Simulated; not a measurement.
# As4H12, a composed functional: a self-consistent calculation at fixed positions

Program: an electronic-structure code (development build), plane waves with its own PAW datasets. The cell matches entry 1010133 of the Crystallography Open Database, at 1.004 times its volume per atom.

## Input

Lengths are in Å, energies in eV and positions fractional. Keys for the starting density, mixing and convergence are left out.

```yaml
crystal:
  lattice:
    - [6.40744006, 0.0, 0.0]
    - [0.0, 6.40744006, 0.0]
    - [0.0, 0.0, 6.40744006]
  atoms:
    - { symbol: As, position: [0.25, 0.25, 0.25] }
    - { symbol: As, position: [0.25, 0.75, 0.75] }
    - { symbol: As, position: [0.75, 0.75, 0.25] }
    - { symbol: As, position: [0.75, 0.25, 0.75] }
    - { symbol: H, position: [0.184, 0.5, 0.0] }
    - { symbol: H, position: [0.0, 0.684, 0.5] }
    - { symbol: H, position: [0.816, 0.5, 0.0] }
    - { symbol: H, position: [0.0, 0.316, 0.5] }
    - { symbol: H, position: [0.0, 0.184, 0.5] }
    - { symbol: H, position: [0.5, 0.0, 0.684] }
    - { symbol: H, position: [0.0, 0.816, 0.5] }
    - { symbol: H, position: [0.5, 0.0, 0.316] }
    - { symbol: H, position: [0.316, 0.5, 0.0] }
    - { symbol: H, position: [0.5, 0.0, 0.184] }
    - { symbol: H, position: [0.684, 0.5, 0.0] }
    - { symbol: H, position: [0.5, 0.0, 0.816] }
kpoints:
  mp_grid: { grid: [3, 3, 3], shift: [0.5, 0.5, 0.5] }
magnetization:
  spin_polarized: false
scf:
  occupations: { method: fermi_dirac }
  lower_state_search: "off"
hamiltonian:
  pseudopotentials: { kind: paw }
  xc:
    exchange: { pbe: { weight: 1.0, kappa: 0.923, mu: 0.1973 } }
    correlation: pbe
basis:
  ecutwfc: 420
```

## Result

- Free energy: -19560.9585 eV per cell, -1222.5599 eV per atom (its zero depends on the PAW datasets)
- Energy extrapolated to zero smearing: -19560.7814 eV per cell
- Valence electrons: 72
- k-points at the start of the run: 4
- Spin: not polarised

Electrons near each atom are the smooth valence density's integral over a sphere (radii in Å: As 1.40, H 0.66). The spheres may overlap, only waves up to 11 Å⁻¹ are summed, and the values aren't ionic charges.

| Atom | Electrons |
|---|---|
| As 1 | 13.54 |
| As 2 | 13.54 |
| As 3 | 13.54 |
| As 4 | 13.54 |
| H 5 | 0.68 |
| H 6 | 0.68 |
| H 7 | 0.68 |
| H 8 | 0.68 |
| H 9 | 0.68 |
| H 10 | 0.68 |
| H 11 | 0.68 |
| H 12 | 0.68 |
| H 13 | 0.68 |
| H 14 | 0.68 |
| H 15 | 0.68 |
| H 16 | 0.68 |

Long-wave Fourier components of the smooth valence density, as its integral over the cell times exp(-iG·r), in electrons:

| h k l | d, Å | Re | Im |
|---|---|---|---|
| 0 1 1 | 4.531 | -2.91 | 0.00 |
| 0 1 -1 | 4.531 | -2.91 | 0.00 |
| 1 0 1 | 4.531 | -2.91 | 0.00 |
| 1 0 -1 | 4.531 | -2.91 | 0.00 |
| 1 1 0 | 4.531 | -2.91 | 0.00 |
| 1 -1 0 | 4.531 | -2.91 | 0.00 |
| 1 1 1 | 3.699 | 0.00 | 44.9 |
| 1 1 -1 | 3.699 | 0.00 | -44.9 |
| 1 -1 1 | 3.699 | 0.00 | -44.9 |
| 1 -1 -1 | 3.699 | 0.00 | 44.9 |
| 0 0 2 | 3.204 | -38.2 | 0.00 |
| 0 2 0 | 3.204 | -38.2 | 0.00 |
| 2 0 0 | 3.204 | -38.2 | 0.00 |
| 0 1 2 | 2.865 | -4.16 | 0.00 |

This state isn't known to be the ground state.
